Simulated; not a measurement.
# S2TlNi2, PBE +U: a self-consistent calculation at fixed positions

Program: an electronic-structure code (development build), plane waves with its own PAW datasets. The cell is a known structure type with other elements put in, then strained and with its atoms displaced. It was generated, and needn't be a real material.

## Input

Lengths are in Å, energies in eV and positions fractional. Keys for the starting density, mixing and convergence are left out.

```yaml
crystal:
  lattice:
    - [-0.003139, 3.835368, 0.004043]
    - [3.729854, -0.003139, -0.010607]
    - [1.881654, 1.909141, -6.520873]
  atoms:
    - { symbol: S, position: [0.32568, 0.412881, 0.268107] }
    - { symbol: S, position: [0.597197, 0.684699, 0.699785] }
    - { symbol: Tl, position: [0.076774, 0.954255, 0.997549] }
    - { symbol: Ni, position: [0.743217, 0.238828, 0.496899], spin: 2.0 }
    - { symbol: Ni, position: [0.277311, 0.837751, 0.506559], spin: 2.0 }
kpoints:
  mp_grid: { grid: [5, 5, 3], shift: [0.5, 0.0, 0.5] }
magnetization:
  spin_polarized: true
scf:
  occupations: { method: methfessel_paxton, width: 0.0296 }
hamiltonian:
  pseudopotentials: { kind: paw }
  xc: pbe
  hubbard:
    projectors: all-electron-ortho-atomic
    sites:
      - { species: Ni, l: d, u_eff: 6.26 }
      - { species: S, l: p, u_eff: 0.0 }
    v: [{ species: [Ni, S], l: [d, p], v: 1.56, r_cut: 2.451 }]
basis:
  ecutwfc: 420
```

## Result

- Free energy: -24924.1867 eV per cell, -4984.8373 eV per atom (its zero depends on the PAW datasets)
- Energy extrapolated to zero smearing: -24924.1867 eV per cell
- Valence electrons: 61
- k-points at the start of the run: 38
- Spin: collinear
- Total spin moment of the cell: about 2.5 μB

Electrons near each atom are the smooth valence density's integral over a sphere (radii in Å: S 1.32, Tl 1.40, Ni 1.38). The spheres may overlap, only waves up to 11 Å⁻¹ are summed, and the values aren't ionic charges. The spin moments are the program's own, from other spheres that don't overlap.

| Atom | Electrons | Spin moment, μB |
|---|---|---|
| S 1 | 5.38 | 0.10 |
| S 2 | 5.65 | 0.10 |
| Tl 3 | 11.21 | 0.01 |
| Ni 4 | 17.81 | 1.01 |
| Ni 5 | 17.91 | 0.99 |

Long-wave Fourier components of the smooth valence density, as its integral over the cell times exp(-iG·r), in electrons:

| h k l | d, Å | Re | Im |
|---|---|---|---|
| 0 0 1 | 6.518 | -24.6 | 0.32 |
| 1 0 0 | 3.682 | -0.26 | -4.74 |
| 1 0 1 | 3.677 | 7.56 | -5.39 |
| 0 1 1 | 3.591 | -5.68 | 5.71 |
| 0 1 0 | 3.581 | 12.3 | 1.46 |
| 0 0 2 | 3.259 | 30.3 | -1.50 |
| 1 0 -1 | 2.878 | 12.1 | -2.67 |
| 1 0 2 | 2.872 | 5.47 | -0.59 |
| 0 1 2 | 2.838 | 19.7 | -0.98 |
| 0 1 -1 | 2.822 | 2.83 | 1.74 |
| 1 -1 0 | 2.676 | -16.8 | -6.35 |
| 1 1 1 | 2.672 | -11.8 | 6.30 |
| 1 -1 -1 | 2.480 | 26.8 | 0.21 |
| 1 1 2 | 2.474 | 25.1 | -8.06 |

This state isn't known to be the ground state.
